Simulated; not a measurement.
# SiH, PBE: a self-consistent calculation at fixed positions

Program: an electronic-structure code (development build), plane waves with its own PAW datasets. The system is an isolated atom, molecule or cluster in a periodic box.

## Input

Lengths are in Å, energies in eV and positions fractional. Keys for the starting density, mixing and convergence are left out.

```yaml
crystal:
  lattice:
    - [8.463362, 0.0, 0.0]
    - [0.0, 8.401499, 0.0]
    - [0.0, 0.0, 10.221079]
  atoms:
    - { symbol: Si, position: [0.376253, 0.520975, 0.803627] }
    - { symbol: H, position: [0.33347, 0.725631, 0.718664] }
kpoints:
  mp_grid: { grid: [1, 1, 1], shift: [0.0, 0.0, 0.0] }
magnetization:
  spin_polarized: false
scf:
  occupations: { method: fermi_dirac }
  lower_state_search: "off"
hamiltonian:
  pseudopotentials: { kind: paw }
  xc: pbe
basis:
  ecutwfc: 420
```

## Result

- Free energy: -647.1539 eV per cell, -323.5769 eV per atom (its zero depends on the PAW datasets)
- Energy extrapolated to zero smearing: -647.0414 eV per cell
- Valence electrons: 5
- k-points at the start of the run: 1
- Spin: not polarised

Electrons near each atom are the smooth valence density's integral over a sphere (radii in Å: Si 1.40, H 0.66). The spheres may overlap, only waves up to 11 Å⁻¹ are summed, and the values aren't ionic charges.

| Atom | Electrons |
|---|---|
| Si 1 | 2.59 |
| H 2 | 0.55 |

Long-wave Fourier components of the smooth valence density, as its integral over the cell times exp(-iG·r), in electrons:

| h k l | d, Å | Re | Im |
|---|---|---|---|
| 0 0 1 | 10.221 | 0.93 | 4.29 |
| 1 0 0 | 8.463 | -2.85 | -3.19 |
| 0 1 0 | 8.402 | -3.34 | 1.44 |
| 1 0 1 | 6.519 | 2.17 | -2.94 |
| 1 0 -1 | 6.519 | -3.36 | 1.93 |
| 0 1 1 | 6.490 | -2.23 | -2.92 |
| 0 1 -1 | 6.490 | 0.39 | 2.70 |
| 1 1 0 | 5.963 | 3.09 | 1.30 |
| 1 -1 0 | 5.963 | 0.91 | 2.73 |
| 1 1 1 | 5.150 | -0.59 | 3.25 |
| 1 1 -1 | 5.150 | 1.52 | -2.11 |
| 1 -1 1 | 5.150 | -1.68 | 1.17 |
| 1 -1 -1 | 5.150 | 3.03 | -0.19 |
| 0 0 2 | 5.111 | -2.74 | 1.16 |

This state isn't known to be the ground state.
